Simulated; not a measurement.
# W, PBE +U: a self-consistent calculation at fixed positions

Program: an electronic-structure code (development build), plane waves with its own PAW datasets. The system is an isolated atom, molecule or cluster in a periodic box.

## Input

Lengths are in Å, energies in eV and positions fractional. Keys for the starting density, mixing and convergence are left out.

```yaml
crystal:
  lattice:
    - [9.375703, 0.0, 0.0]
    - [0.0, 11.813611, 0.0]
    - [0.0, 0.0, 9.637068]
  atoms:
    - { symbol: W, position: [0.290013, 0.742061, 0.104269] }
kpoints:
  mp_grid: { grid: [1, 1, 1], shift: [0.0, 0.0, 0.0] }
magnetization:
  spin_polarized: false
scf:
  occupations: { method: fermi_dirac }
  lower_state_search: "off"
hamiltonian:
  pseudopotentials: { kind: paw }
  xc: pbe
  hubbard:
    projectors: all-electron-ortho-atomic
    sites: [{ species: W, l: d, u_eff: 2.96 }]
basis:
  ecutwfc: 420
```

## Result

- Free energy: -10370.5151 eV per cell, -10370.5151 eV per atom (its zero depends on the PAW datasets)
- Energy extrapolated to zero smearing: -10370.1786 eV per cell
- Valence electrons: 14
- k-points at the start of the run: 1
- Spin: not polarised

Electrons near each atom are the smooth valence density's integral over a sphere (radii in Å: W 1.40). The spheres may overlap, only waves up to 11 Å⁻¹ are summed, and the values aren't ionic charges.

| Atom | Electrons |
|---|---|
| W 1 | 11.77 |

Eigenvalues of the Hubbard occupation matrices (for one spin):

- W 1 5d: 0.40 0.40 0.40 0.40 0.40

Long-wave Fourier components of the smooth valence density, as its integral over the cell times exp(-iG·r), in electrons:

| h k l | d, Å | Re | Im |
|---|---|---|---|
| 0 1 0 | 11.814 | -0.66 | 13.3 |
| 0 0 1 | 9.637 | 10.3 | -7.88 |
| 1 0 0 | 9.376 | -3.20 | -12.5 |
| 0 1 1 | 7.468 | 7.00 | 10.1 |
| 0 1 -1 | 7.468 | -7.97 | 9.37 |
| 1 1 0 | 7.344 | 12.0 | -2.45 |
| 1 -1 0 | 7.344 | -11.7 | 3.64 |
| 1 0 1 | 6.720 | -9.41 | -7.37 |
| 1 0 -1 | 6.720 | 4.70 | -11.0 |
| 0 2 0 | 5.907 | -11.4 | -1.14 |
| 1 1 1 | 5.841 | 7.47 | -8.62 |
| 1 1 -1 | 5.841 | 10.3 | 5.00 |
| 1 -1 1 | 5.841 | -6.58 | 9.32 |
| 1 -1 -1 | 5.841 | -10.7 | -3.95 |

A later search on this cell and these settings reached a state 2939 meV per atom lower, so the state above isn't the ground state.
